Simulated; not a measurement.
# Ru2Rh4, r2SCAN: a self-consistent calculation at fixed positions

Program: an electronic-structure code (development build), plane waves with its own PAW datasets. The cell is disordered. It was generated, and needn't be a real material.

## Input

Lengths are in Å, energies in eV and positions fractional. Keys for the starting density, mixing and convergence are left out.

```yaml
crystal:
  lattice:
    - [5.056296, 0.574538, 0.191035]
    - [-0.172785, 4.9302, 0.184185]
    - [-0.145083, 0.308079, 3.543086]
  atoms:
    - { symbol: Ru, position: [0.420037, 0.834419, 0.143314] }
    - { symbol: Ru, position: [0.118515, 0.033218, 0.615121] }
    - { symbol: Rh, position: [0.747414, 0.176856, 0.176349] }
    - { symbol: Rh, position: [0.663431, 0.507704, 0.624212] }
    - { symbol: Rh, position: [0.904158, 0.713016, 0.087149] }
    - { symbol: Rh, position: [0.187588, 0.52194, 0.618124] }
kpoints:
  mp_grid: { grid: [4, 4, 5], shift: [0.5, 0.5, 0.5] }
magnetization:
  spin_polarized: false
scf:
  occupations: { method: fermi_dirac, width: 0.0222 }
  lower_state_search: "off"
hamiltonian:
  pseudopotentials: { kind: paw }
  xc: r2scan
basis:
  ecutwfc: 500
```

## Result

- Free energy: -37437.4025 eV per cell, -6239.5671 eV per atom (its zero depends on the PAW datasets)
- Energy extrapolated to zero smearing: -37437.3957 eV per cell
- Valence electrons: 100
- k-points at the start of the run: 40
- Spin: not polarised

Electrons near each atom are the smooth valence density's integral over a sphere (radii in Å: Ru 1.40, Rh 1.40). The spheres may overlap, only waves up to 11 Å⁻¹ are summed, and the values aren't ionic charges.

| Atom | Electrons |
|---|---|
| Ru 1 | 15.48 |
| Ru 2 | 15.45 |
| Rh 3 | 16.62 |
| Rh 4 | 16.85 |
| Rh 5 | 16.97 |
| Rh 6 | 16.74 |

Long-wave Fourier components of the smooth valence density, as its integral over the cell times exp(-iG·r), in electrons:

| h k l | d, Å | Re | Im |
|---|---|---|---|
| 1 0 0 | 5.076 | 7.70 | 6.05 |
| 0 1 0 | 4.883 | -5.65 | 12.2 |
| 1 1 0 | 3.667 | 10.8 | -5.38 |
| 0 0 1 | 3.531 | -3.22 | -1.78 |
| 1 -1 0 | 3.388 | -5.70 | -5.51 |
| 0 1 1 | 3.048 | 14.8 | -5.50 |
| 1 0 -1 | 2.904 | -15.3 | 6.80 |
| 1 0 1 | 2.894 | 11.1 | 17.9 |
| 0 1 -1 | 2.705 | 7.46 | 22.7 |
| 1 1 1 | 2.668 | -2.74 | 7.65 |
| 1 -1 -1 | 2.561 | -15.8 | -16.5 |
| 2 0 0 | 2.538 | -11.5 | -7.49 |
| 0 2 0 | 2.441 | 7.27 | -10.5 |
| 1 1 -1 | 2.435 | -11.2 | 4.93 |

This state isn't known to be the ground state.
